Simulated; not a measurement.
# Ga4Cl4Te4, revPBE: a self-consistent calculation at fixed positions

Program: an electronic-structure code (development build), plane waves with its own PAW datasets. The cell is a slab in vacuum. It was generated, and needn't be a real material.

## Input

Lengths are in Å, energies in eV and positions fractional. Keys for the starting density, mixing and convergence are left out.

```yaml
crystal:
  lattice:
    - [5.845417, 0.0, 0.0]
    - [-0.030869, 14.522721, 0.0]
    - [0.0, 0.0, 19.1652455]
  atoms:
    - { symbol: Ga, position: [0.030265, 0.311223, 0.44602459] }
    - { symbol: Ga, position: [0.966475, 0.695009, 0.44352825] }
    - { symbol: Ga, position: [0.509817, 0.179738, 0.55568096] }
    - { symbol: Ga, position: [0.479799, 0.815201, 0.55648885] }
    - { symbol: Cl, position: [0.262658, 0.433085, 0.44388218] }
    - { symbol: Cl, position: [0.724246, 0.565271, 0.44351115] }
    - { symbol: Cl, position: [0.737741, 0.067425, 0.54554425] }
    - { symbol: Cl, position: [0.225839, 0.927893, 0.55246136] }
    - { symbol: Te, position: [0.266432, 0.160905, 0.45411464] }
    - { symbol: Te, position: [0.727261, 0.848425, 0.44665552] }
    - { symbol: Te, position: [0.716412, 0.343735, 0.54669411] }
    - { symbol: Te, position: [0.259807, 0.66538, 0.55403867] }
kpoints:
  mp_grid: { grid: [3, 2, 1], shift: [0.5, 0.5, 0.0] }
magnetization:
  spin_polarized: false
scf:
  occupations: { method: fermi_dirac }
  lower_state_search: "off"
hamiltonian:
  pseudopotentials: { kind: paw }
  xc: revpbe
efield:
  axis: 3
  dipole_correction: true
basis:
  ecutwfc: 420
```

## Result

- Free energy: -47425.9000 eV per cell, -3952.1583 eV per atom (its zero depends on the PAW datasets)
- Energy extrapolated to zero smearing: -47425.8661 eV per cell
- Valence electrons: 144
- k-points at the start of the run: 3
- Spin: not polarised

Electrons near each atom are the smooth valence density's integral over a sphere (radii in Å: Ga 1.40, Cl 1.28, Te 1.40). The spheres may overlap, only waves up to 11 Å⁻¹ are summed, and the values aren't ionic charges.

| Atom | Electrons |
|---|---|
| Ga 1 | 11.90 |
| Ga 2 | 11.75 |
| Ga 3 | 12.17 |
| Ga 4 | 12.01 |
| Cl 5 | 6.19 |
| Cl 6 | 6.15 |
| Cl 7 | 6.25 |
| Cl 8 | 6.21 |
| Te 9 | 14.17 |
| Te 10 | 14.09 |
| Te 11 | 14.03 |
| Te 12 | 14.07 |

Long-wave Fourier components of the smooth valence density, as its integral over the cell times exp(-iG·r), in electrons:

| h k l | d, Å | Re | Im |
|---|---|---|---|
| 0 0 1 | 19.165 | -134 | -0.33 |
| 0 1 0 | 14.523 | 1.98 | 0.43 |
| 0 1 1 | 11.575 | -2.40 | 4.35 |
| 0 1 -1 | 11.575 | -1.67 | -4.16 |
| 0 0 2 | 9.583 | 107 | 0.52 |
| 0 1 2 | 7.998 | 2.82 | -9.04 |
| 0 1 -2 | 7.998 | 1.48 | 6.08 |
| 0 2 0 | 7.261 | -40.2 | 1.89 |
| 0 2 1 | 6.790 | 38.7 | -2.25 |
| 0 2 -1 | 6.790 | 36.5 | -1.19 |
| 0 0 3 | 6.388 | -69.5 | -0.50 |
| 0 1 3 | 5.848 | -3.05 | 12.5 |
| 0 1 -3 | 5.848 | -1.33 | -6.01 |
| 1 0 0 | 5.845 | -8.34 | -0.89 |

This state isn't known to be the ground state.
